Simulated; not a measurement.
# Ti2N2Br2, a composed functional: a self-consistent calculation at fixed positions

Program: an electronic-structure code (development build), plane waves with its own PAW datasets. The cell is strained, with displaced atoms. It was generated, and needn't be a real material.

## Input

Lengths are in Å, energies in eV and positions fractional. Keys for the starting density, mixing and convergence are left out.

```yaml
crystal:
  lattice:
    - [3.857401, 0.0007, 0.002505]
    - [0.000597, 3.298016, -0.004129]
    - [0.005316, -0.010272, 8.197675]
  atoms:
    - { symbol: Ti, position: [0.017845, 0.503236, 0.079514], spin: 1.0 }
    - { symbol: Ti, position: [0.522558, 0.011869, 0.930977], spin: 1.0 }
    - { symbol: "N", position: [0.997874, 0.00242, 0.941479] }
    - { symbol: "N", position: [0.514795, 0.511229, 0.061173] }
    - { symbol: Br, position: [0.0398, 0.991388, 0.3286] }
    - { symbol: Br, position: [0.487081, 0.470114, 0.67197] }
kpoints:
  mp_grid: { grid: [3, 3, 1], shift: [0, 0, 0] }
magnetization:
  spin_polarized: true
scf:
  occupations: { method: fermi_dirac }
hamiltonian:
  pseudopotentials: { kind: paw }
  xc:
    exchange: hjs_pbesol
    correlation: pbesol
    exx: { coeff: 0.183, omega: 0.235 }
basis:
  ecutwfc: 420
```

## Result

The hybrid ran on the mesh above. Its free energy and density were then corrected to a 5×6×3 mesh, by adding the change that a PBEsol run showed between the two meshes.

- Free energy: -11220.5201 eV per cell, -1870.0867 eV per atom (its zero depends on the PAW datasets)
- Valence electrons: 48
- k-points at the start of the run: 5
- Spin: collinear, with every site's spin moment under 0.01 μB

Electrons near each atom are the smooth valence density's integral over a sphere (radii in Å: Ti 1.40, N 1.02, Br 1.40). The spheres may overlap, only waves up to 11 Å⁻¹ are summed, and the values aren't ionic charges.

| Atom | Electrons |
|---|---|
| Ti 1 | 11.81 |
| Ti 2 | 11.94 |
| N 3 | 5.10 |
| N 4 | 5.13 |
| Br 5 | 6.09 |
| Br 6 | 6.07 |

Long-wave Fourier components of the smooth valence density, as the integral over the cell of the density times exp(-iG·r), in electrons:

| h k l | d, Å | Re | Im |
|---|---|---|---|
| 0 0 1 | 8.198 | 22.5 | -0.69 |
| 0 0 2 | 4.099 | 11.6 | -0.79 |
| 1 0 0 | 3.857 | -0.07 | -0.63 |
| 1 0 1 | 3.492 | -1.46 | -9.35 |
| 1 0 -1 | 3.489 | 1.18 | 11.7 |
| 0 1 0 | 3.298 | 0.04 | -0.67 |
| 0 1 -1 | 3.062 | -0.86 | -3.89 |
| 0 1 1 | 3.057 | 1.26 | 3.88 |
| 1 0 2 | 2.811 | -1.45 | -1.44 |
| 1 0 -2 | 2.807 | 0.30 | 3.36 |
| 0 0 3 | 2.733 | 9.87 | -0.32 |
| 0 1 -2 | 2.573 | 0.47 | -17.5 |
| 0 1 2 | 2.566 | 0.98 | 17.4 |
| 1 1 0 | 2.507 | -2.58 | 1.81 |

This state isn't known to be the ground state. A hybrid can settle in a wrong state on a partly filled d or f shell, so these values are doubtful.
